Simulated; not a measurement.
# Gd2Pd6B2, r2SCAN +U: a self-consistent calculation at fixed positions

Program: an electronic-structure code (development build), plane waves with its own PAW datasets. The cell is strained, with displaced atoms. It was generated, and needn't be a real material.

## Input

Lengths are in Å, energies in eV and positions fractional. Keys for the starting density, mixing and convergence are left out.

```yaml
crystal:
  lattice:
    - [4.212131, 0.02295, -4.168392]
    - [0.061486, 4.262242, 0.038537]
    - [4.269893, 0.100023, 4.226154]
  atoms:
    - { symbol: Gd, position: [0.001381, 0.005084, 0.027866] }
    - { symbol: Gd, position: [0.474816, 0.023774, 0.488979] }
    - { symbol: Pd, position: [0.254435, 0.514073, 0.781757] }
    - { symbol: Pd, position: [0.793939, 0.502401, 0.215187] }
    - { symbol: Pd, position: [0.017887, 0.964147, 0.478773] }
    - { symbol: Pd, position: [0.509781, 0.97222, 0.998162] }
    - { symbol: Pd, position: [0.24919, 0.519999, 0.247547] }
    - { symbol: Pd, position: [0.754347, 0.479559, 0.730443] }
    - { symbol: B, position: [0.996368, 0.536849, 0.515463] }
    - { symbol: B, position: [0.498075, 0.518394, 0.006965] }
kpoints:
  mp_grid: { grid: [3, 4, 3], shift: [0.0, 0.0, 0.5] }
magnetization:
  spin_polarized: true
scf:
  occupations: { method: fermi_dirac }
hamiltonian:
  pseudopotentials: { kind: paw }
  xc: r2scan
  hubbard:
    projectors: all-electron-ortho-atomic
    sites: [{ species: Gd, l: f, u_eff: 2.32 }]
basis:
  ecutwfc: 500
```

## Result

- Free energy: -60923.9890 eV per cell, -6092.3989 eV per atom (its zero depends on the PAW datasets)
- Energy extrapolated to zero smearing: -60923.8867 eV per cell
- Valence electrons: 150
- k-points at the start of the run: 19
- Spin: collinear
- Total spin moment of the cell: about 14.6 μB

Electrons near each atom are the smooth valence density's integral over a sphere (radii in Å: Gd 1.40, Pd 1.40, B 1.15). The spheres may overlap, only waves up to 11 Å⁻¹ are summed, and the values aren't ionic charges. The spin moments are the program's own, from other spheres that don't overlap.

| Atom | Electrons | Spin moment, μB |
|---|---|---|
| Gd 1 | 15.86 | 7.02 |
| Gd 2 | 15.70 | 7.04 |
| Pd 3 | 17.64 | 0.01 |
| Pd 4 | 17.63 | 0.00 |
| Pd 5 | 17.77 | -0.01 |
| Pd 6 | 17.66 | 0.00 |
| Pd 7 | 17.73 | 0.01 |
| Pd 8 | 17.61 | 0.01 |
| B 9 | 3.52 | 0.01 |
| B 10 | 3.38 | 0.01 |

Long-wave Fourier components of the smooth valence density, as its integral over the cell times exp(-iG·r), in electrons:

| h k l | d, Å | Re | Im |
|---|---|---|---|
| 0 0 1 | 6.005 | 4.94 | -5.57 |
| 1 0 0 | 5.926 | 4.58 | -3.91 |
| 0 1 0 | 4.260 | -6.79 | 5.50 |
| 1 0 1 | 4.239 | -7.25 | -4.54 |
| 1 0 -1 | 4.197 | -4.34 | 9.58 |
| 0 1 1 | 3.530 | -1.28 | -3.38 |
| 1 1 0 | 3.471 | 0.70 | -0.01 |
| 1 -1 0 | 3.447 | -7.57 | -4.28 |
| 0 1 -1 | 3.421 | -6.21 | 5.37 |
| 1 1 1 | 3.049 | 0.42 | -0.54 |
| 1 -1 -1 | 3.017 | -0.05 | 13.0 |
| 0 0 2 | 3.002 | 1.24 | -2.87 |
| 1 1 -1 | 2.963 | -1.46 | -3.27 |
| 1 -1 1 | 2.963 | -0.36 | 10.9 |

This state isn't known to be the ground state.
